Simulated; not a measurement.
# Pb2Au4Zr2S8, PBEsol: a self-consistent calculation at fixed positions

Program: an electronic-structure code (development build), plane waves with its own PAW datasets. The cell is a known structure type with other elements put in, at an estimated volume, with no exact symmetry. It was generated, and needn't be a real material.

## Input

Lengths are in Å, energies in eV and positions fractional. Keys for the starting density, mixing and convergence are left out.

```yaml
crystal:
  lattice:
    - [0.02401779, 7.93399603, -0.23700268]
    - [7.74379138, -3.9444026, 0.22015406]
    - [2.13253187, 0.19053915, -5.83978313]
  atoms:
    - { symbol: Pb, position: [0.615243, 0.00095, 0.747898] }
    - { symbol: Pb, position: [0.377334, 0.992952, 0.258007] }
    - { symbol: Au, position: [0.627806, 0.502073, 0.759491] }
    - { symbol: Au, position: [0.122011, 0.496412, 0.735883] }
    - { symbol: Au, position: [0.376837, 0.508689, 0.227011] }
    - { symbol: Au, position: [0.869181, 0.494999, 0.274957] }
    - { symbol: Zr, position: [0.124805, 0.998919, 0.744447] }
    - { symbol: Zr, position: [0.883544, 0.997837, 0.243243] }
    - { symbol: S, position: [0.213819, 0.195893, 0.00274] }
    - { symbol: S, position: [0.996799, 0.811937, 0.496325] }
    - { symbol: S, position: [0.803573, 0.802935, 0.014733] }
    - { symbol: S, position: [0.990515, 0.200021, 0.505026] }
    - { symbol: S, position: [0.449208, 0.217147, 0.531037] }
    - { symbol: S, position: [0.230243, 0.788838, 0.975676] }
    - { symbol: S, position: [0.5633, 0.787588, 0.465183] }
    - { symbol: S, position: [0.757839, 0.213113, 0.042371] }
kpoints:
  mp_grid: { grid: [3, 3, 3], shift: [0.0, 0.5, 0.5] }
magnetization:
  spin_polarized: false
scf:
  occupations: { method: fermi_dirac, width: 0.0777 }
  lower_state_search: "off"
hamiltonian:
  pseudopotentials: { kind: paw }
  xc: pbesol
basis:
  ecutwfc: 420
```

## Result

- Free energy: -90877.8432 eV per cell, -5679.8652 eV per atom (its zero depends on the PAW datasets)
- Energy extrapolated to zero smearing: -90877.7919 eV per cell
- Valence electrons: 176
- k-points at the start of the run: 14
- Spin: not polarised

Electrons near each atom are the smooth valence density's integral over a sphere (radii in Å: Pb 1.40, Au 1.40, Zr 1.40, S 1.32). The spheres may overlap, only waves up to 11 Å⁻¹ are summed, and the values aren't ionic charges.

| Atom | Electrons |
|---|---|
| Pb 1 | 11.96 |
| Pb 2 | 11.98 |
| Au 3 | 17.50 |
| Au 4 | 17.49 |
| Au 5 | 17.50 |
| Au 6 | 17.50 |
| Zr 7 | 10.21 |
| Zr 8 | 10.29 |
| S 9 | 5.34 |
| S 10 | 5.40 |
| S 11 | 5.39 |
| S 12 | 5.28 |
| S 13 | 5.28 |
| S 14 | 5.26 |
| S 15 | 5.28 |
| S 16 | 5.22 |

Long-wave Fourier components of the smooth valence density, as its integral over the cell times exp(-iG·r), in electrons:

| h k l | d, Å | Re | Im |
|---|---|---|---|
| 0 1 0 | 7.319 | -12.4 | 0.73 |
| 1 -1 0 | 7.012 | 1.52 | -0.96 |
| 1 0 0 | 6.924 | 1.35 | 0.89 |
| 0 0 1 | 5.859 | -1.35 | -0.86 |
| 0 1 1 | 5.559 | 1.78 | -0.12 |
| 1 0 1 | 5.023 | -1.37 | -1.65 |
| 1 -1 -1 | 4.746 | 1.49 | 1.53 |
| 1 -1 1 | 4.282 | 2.41 | 1.19 |
| 1 -2 0 | 4.183 | -1.71 | -3.11 |
| 1 1 0 | 4.127 | -1.84 | -2.08 |
| 1 0 -1 | 4.071 | -2.11 | -1.95 |
| 1 1 1 | 4.014 | 3.70 | -0.23 |
| 0 1 -1 | 3.977 | -1.39 | 0.94 |
| 2 -1 0 | 3.961 | 1.35 | 0.07 |

This state isn't known to be the ground state.
